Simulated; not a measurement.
# Cu8O4Cl4, r2SCAN: a self-consistent calculation at fixed positions

Program: an electronic-structure code (development build), plane waves with its own PAW datasets. The cell is a known structure type with other elements put in, then strained and with its atoms displaced. It was generated, and needn't be a real material.

## Input

Lengths are in Å, energies in eV and positions fractional. Keys for the starting density, mixing and convergence are left out.

```yaml
crystal:
  lattice:
    - [0.08594, 5.256556, -0.023104]
    - [1.75129, -2.619508, 5.079675]
    - [7.101995, 0.132998, -5.290969]
  atoms:
    - { symbol: Cu, position: [0.507891, 0.482045, 0.502026] }
    - { symbol: Cu, position: [0.000328, 0.528777, 0.98485] }
    - { symbol: Cu, position: [0.591963, 0.009725, 0.754673] }
    - { symbol: Cu, position: [0.411191, 0.019115, 0.241525] }
    - { symbol: Cu, position: [0.245854, 0.092909, 0.897177] }
    - { symbol: Cu, position: [0.147393, 0.900791, 0.617625] }
    - { symbol: Cu, position: [0.74486, 0.898174, 0.08941] }
    - { symbol: Cu, position: [0.832984, 0.102204, 0.386136] }
    - { symbol: O, position: [0.241969, 0.145063, 0.446738] }
    - { symbol: O, position: [0.088064, 0.816067, 0.071787] }
    - { symbol: O, position: [0.732479, 0.835814, 0.554706] }
    - { symbol: O, position: [0.88512, 0.139724, 0.931761] }
    - { symbol: Cl, position: [0.469873, 0.360133, 0.126107] }
    - { symbol: Cl, position: [0.100792, 0.612627, 0.361249] }
    - { symbol: Cl, position: [0.524511, 0.632682, 0.873893] }
    - { symbol: Cl, position: [0.919959, 0.395655, 0.640491] }
kpoints:
  mp_grid: { grid: [4, 4, 2], shift: [0.0, 0.0, 0.5] }
magnetization:
  spin_polarized: false
scf:
  occupations: { method: fermi_dirac, width: 0.0913 }
  lower_state_search: "off"
hamiltonian:
  pseudopotentials: { kind: paw }
  xc: r2scan
basis:
  ecutwfc: 500
```

## Result

- Free energy: -59649.5674 eV per cell, -3728.0980 eV per atom (its zero depends on the PAW datasets)
- Energy extrapolated to zero smearing: -59649.3403 eV per cell
- Valence electrons: 204
- k-points at the start of the run: 16
- Spin: not polarised

Electrons near each atom are the smooth valence density's integral over a sphere (radii in Å: Cu 1.40, O 0.95, Cl 1.28). The spheres may overlap, only waves up to 11 Å⁻¹ are summed, and the values aren't ionic charges.

| Atom | Electrons |
|---|---|
| Cu 1 | 18.91 |
| Cu 2 | 19.66 |
| Cu 3 | 18.57 |
| Cu 4 | 18.56 |
| Cu 5 | 18.60 |
| Cu 6 | 18.35 |
| Cu 7 | 18.71 |
| Cu 8 | 18.29 |
| O 9 | 5.61 |
| O 10 | 5.90 |
| O 11 | 5.59 |
| O 12 | 5.61 |
| Cl 13 | 6.27 |
| Cl 14 | 6.18 |
| Cl 15 | 6.32 |
| Cl 16 | 6.20 |

Long-wave Fourier components of the smooth valence density, as its integral over the cell times exp(-iG·r), in electrons:

| h k l | d, Å | Re | Im |
|---|---|---|---|
| 0 0 1 | 8.457 | 4.50 | 3.52 |
| 0 1 0 | 5.136 | 51.8 | -0.19 |
| 0 1 -1 | 5.111 | 7.04 | 6.27 |
| 1 0 0 | 4.702 | -3.24 | 2.12 |
| 1 -1 0 | 4.654 | -4.64 | -7.38 |
| 1 -1 1 | 4.392 | -6.41 | -0.71 |
| 1 0 -1 | 4.308 | 5.68 | -3.32 |
| 0 0 2 | 4.229 | 27.7 | 2.60 |
| 1 0 1 | 3.937 | 21.5 | 2.55 |
| 0 1 1 | 3.907 | 0.59 | 6.00 |
| 0 1 -2 | 3.875 | -75.4 | 6.87 |
| 1 -1 -1 | 3.822 | -21.0 | -0.08 |
| 1 -1 2 | 3.420 | 22.4 | -4.10 |
| 1 0 -2 | 3.324 | 24.0 | 1.20 |

This state isn't known to be the ground state.
